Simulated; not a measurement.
# Pd2F4, r2SCAN: a self-consistent calculation at fixed positions

Program: an electronic-structure code (development build), plane waves with its own PAW datasets. The cell is a known structure type with other elements put in, at an estimated volume. It was generated, and needn't be a real material.

## Input

Lengths are in Å, energies in eV and positions fractional. Keys for the starting density, mixing and convergence are left out.

```yaml
crystal:
  lattice:
    - [4.95724805, 0.0, 0.0]
    - [0.0, 4.95724805, 0.0]
    - [0.0, 0.0, 3.25865532]
  atoms:
    - { symbol: Pd, position: [0.0, 0.0, 0.0], spin: 1.0 }
    - { symbol: Pd, position: [0.5, 0.5, 0.5], spin: 1.0 }
    - { symbol: F, position: [0.304, 0.304, 0.0] }
    - { symbol: F, position: [0.696, 0.696, 0.0] }
    - { symbol: F, position: [0.804, 0.196, 0.5] }
    - { symbol: F, position: [0.196, 0.804, 0.5] }
kpoints:
  mp_grid: { grid: [4, 4, 6], shift: [0.0, 0.0, 0.5] }
magnetization:
  spin_polarized: true
scf:
  occupations: { method: fermi_dirac }
hamiltonian:
  pseudopotentials: { kind: paw }
  xc: r2scan
basis:
  ecutwfc: 500
```

## Result

- Free energy: -17207.2894 eV per cell, -2867.8816 eV per atom (its zero depends on the PAW datasets)
- Energy extrapolated to zero smearing: -17207.2893 eV per cell
- Valence electrons: 64
- k-points at the start of the run: 48 (the crystal's symmetry wasn't imposed)
- Spin: collinear
- Total spin moment of the cell: about 0.0 μB

Electrons near each atom are the smooth valence density's integral over a sphere (radii in Å: Pd 1.40, F 0.96). The spheres may overlap, only waves up to 11 Å⁻¹ are summed, and the values aren't ionic charges. The spin moments are the program's own, from other spheres that don't overlap.

| Atom | Electrons | Spin moment, μB |
|---|---|---|
| Pd 1 | 17.04 | -1.32 |
| Pd 2 | 17.04 | 1.32 |
| F 3 | 6.74 | 0.07 |
| F 4 | 6.74 | 0.07 |
| F 5 | 6.74 | -0.07 |
| F 6 | 6.74 | -0.07 |

Long-wave Fourier components of the smooth valence density, as its integral over the cell times exp(-iG·r), in electrons:

| h k l | d, Å | Re | Im |
|---|---|---|---|
| 1 1 0 | 3.505 | 28.0 | 0.00 |
| 1 -1 0 | 3.505 | 28.0 | 0.00 |
| 0 1 1 | 2.723 | 14.5 | 0.00 |
| 0 1 -1 | 2.723 | 14.5 | 0.00 |
| 1 0 1 | 2.723 | 14.5 | 0.00 |
| 1 0 -1 | 2.723 | 14.5 | 0.00 |
| 0 2 0 | 2.479 | 4.45 | 0.00 |
| 2 0 0 | 2.479 | 4.45 | 0.00 |
| 1 1 1 | 2.387 | -16.7 | 0.00 |
| 1 1 -1 | 2.387 | -16.7 | 0.00 |
| 1 -1 1 | 2.387 | 16.7 | 0.00 |
| 1 -1 -1 | 2.387 | 16.7 | 0.00 |
| 1 2 0 | 2.217 | 10.5 | 0.00 |
| 1 -2 0 | 2.217 | -10.5 | 0.00 |

This state isn't known to be the ground state.
